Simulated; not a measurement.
# H2O2FeC2, r2SCAN: a self-consistent calculation at fixed positions

Program: an electronic-structure code (development build), plane waves with its own PAW datasets. The cell is a known structure type with other elements put in, at an estimated volume. It was generated, and needn't be a real material.

## Input

Lengths are in Å, energies in eV and positions fractional. Keys for the starting density, mixing and convergence are left out.

```yaml
crystal:
  lattice:
    - [2.654665, 0.0, 0.0]
    - [-1.327332, 2.299011, 0.0]
    - [0.0, 0.0, 28.217717]
  atoms:
    - { symbol: H, position: [0.66667, 0.33333, 0.38533] }
    - { symbol: O, position: [0.66667, 0.33333, 0.41826] }
    - { symbol: Fe, position: [0.0, 0.0, 0.45852] }
    - { symbol: O, position: [0.33333, 0.66667, 0.49822] }
    - { symbol: H, position: [0.33333, 0.66667, 0.53125] }
    - { symbol: C, position: [0.33333, 0.66667, 0.61751] }
    - { symbol: C, position: [0.66667, 0.33333, 0.6175] }
kpoints:
  mp_grid: { grid: [8, 8, 1], shift: [0.0, 0.0, 0.0] }
magnetization:
  spin_polarized: false
scf:
  occupations: { method: fermi_dirac, width: 0.0207 }
hamiltonian:
  pseudopotentials: { kind: paw }
  xc: r2scan
basis:
  ecutwfc: 500
```

## Result

- Free energy: -6155.9372 eV per cell, -879.4196 eV per atom (its zero depends on the PAW datasets)
- Energy extrapolated to zero smearing: -6155.9328 eV per cell
- Valence electrons: 38
- k-points at the start of the run: 10
- Spin: not polarised

Electrons near each atom are the smooth valence density's integral over a sphere (radii in Å: H 0.66, O 0.95, Fe 1.40, C 1.06). The spheres may overlap, only waves up to 11 Å⁻¹ are summed, and the values aren't ionic charges.

| Atom | Electrons |
|---|---|
| H 1 | 1.16 |
| O 2 | 6.05 |
| Fe 3 | 17.35 |
| O 4 | 6.06 |
| H 5 | 1.14 |
| C 6 | 4.26 |
| C 7 | 4.26 |

Long-wave Fourier components of the smooth valence density, as its integral over the cell times exp(-iG·r), in electrons:

| h k l | d, Å | Re | Im |
|---|---|---|---|
| 0 0 1 | 28.218 | -34.2 | -2.20 |
| 0 0 2 | 14.109 | 24.4 | 5.85 |
| 0 0 3 | 9.406 | -12.7 | -11.1 |
| 0 0 4 | 7.054 | 3.30 | 16.5 |
| 0 0 5 | 5.644 | 1.38 | -19.7 |
| 0 0 6 | 4.703 | -1.71 | 19.1 |
| 0 0 7 | 4.031 | -0.06 | -14.7 |
| 0 0 8 | 3.527 | 1.41 | 8.16 |
| 0 0 9 | 3.135 | -0.93 | -2.10 |
| 0 0 10 | 2.822 | -1.24 | -1.62 |
| 0 0 11 | 2.565 | 3.85 | 2.53 |
| 0 0 12 | 2.352 | -5.59 | -1.51 |
| 0 1 0 | 2.299 | 3.97 | 0.00 |
| 1 0 0 | 2.299 | 3.97 | 0.00 |

This state isn't known to be the ground state.
